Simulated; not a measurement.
# RhLiO2, ωPBEh: a self-consistent calculation at fixed positions

Program: an electronic-structure code (development build), plane waves with its own PAW datasets. The cell is strained, with displaced atoms. It was generated, and needn't be a real material.

## Input

Lengths are in Å, energies in eV and positions fractional. Keys for the starting density, mixing and convergence are left out.

```yaml
crystal:
  lattice:
    - [3.013385, -0.016387, -0.067628]
    - [-1.520884, 2.522207, -0.014869]
    - [-1.618166, 0.757471, 4.873945]
  atoms:
    - { symbol: Rh, position: [0.968497, 0.987545, 0.008157], spin: 1.0 }
    - { symbol: Li, position: [0.57254, 0.542708, 0.517043] }
    - { symbol: O, position: [0.243423, 0.757126, 0.773085] }
    - { symbol: O, position: [0.76515, 0.291312, 0.234146] }
kpoints:
  mp_grid: { grid: [4, 4, 2], shift: [0, 0, 0] }
magnetization:
  spin_polarized: true
scf:
  occupations: { method: fermi_dirac }
hamiltonian:
  pseudopotentials: { kind: paw }
  xc: wpbeh
basis:
  ecutwfc: 420
```

## Result

The hybrid ran on the mesh above. Its free energy and density were then corrected to a 7×7×4 mesh, by adding the change that a PBE run showed between the two meshes.

- Free energy: -7742.6421 eV per cell, -1935.6605 eV per atom (its zero depends on the PAW datasets)
- Valence electrons: 32
- k-points at the start of the run: 20
- Spin: collinear, with every site's spin moment under 0.01 μB

Electrons near each atom are the smooth valence density's integral over a sphere (radii in Å: Rh 1.40, Li 1.40, O 0.95). The spheres may overlap, only waves up to 11 Å⁻¹ are summed, and the values aren't ionic charges.

| Atom | Electrons |
|---|---|
| Rh 1 | 16.82 |
| Li 2 | 3.32 |
| O 3 | 5.77 |
| O 4 | 5.77 |

Long-wave Fourier components of the smooth valence density, as the integral over the cell of the density times exp(-iG·r), in electrons:

| h k l | d, Å | Re | Im |
|---|---|---|---|
| 0 0 1 | 4.850 | 12.8 | -0.48 |
| 1 -1 -1 | 2.565 | 6.71 | 1.62 |
| 1 0 0 | 2.505 | 7.86 | 2.48 |
| 0 1 0 | 2.492 | 6.44 | 1.26 |
| 1 0 -1 | 2.467 | 2.53 | 1.63 |
| 1 -1 0 | 2.431 | 2.73 | -0.24 |
| 0 0 2 | 2.425 | 2.90 | -0.92 |
| 0 1 1 | 2.348 | 2.62 | 0.90 |
| 1 -1 -2 | 2.133 | 15.0 | 2.75 |
| 0 1 -1 | 2.105 | 14.9 | -0.12 |
| 1 0 1 | 2.044 | 14.3 | -0.09 |
| 1 0 -2 | 1.983 | 3.11 | 2.31 |
| 1 -1 1 | 1.920 | 4.06 | 0.77 |
| 0 1 2 | 1.867 | 4.05 | 0.67 |

This state isn't known to be the ground state.
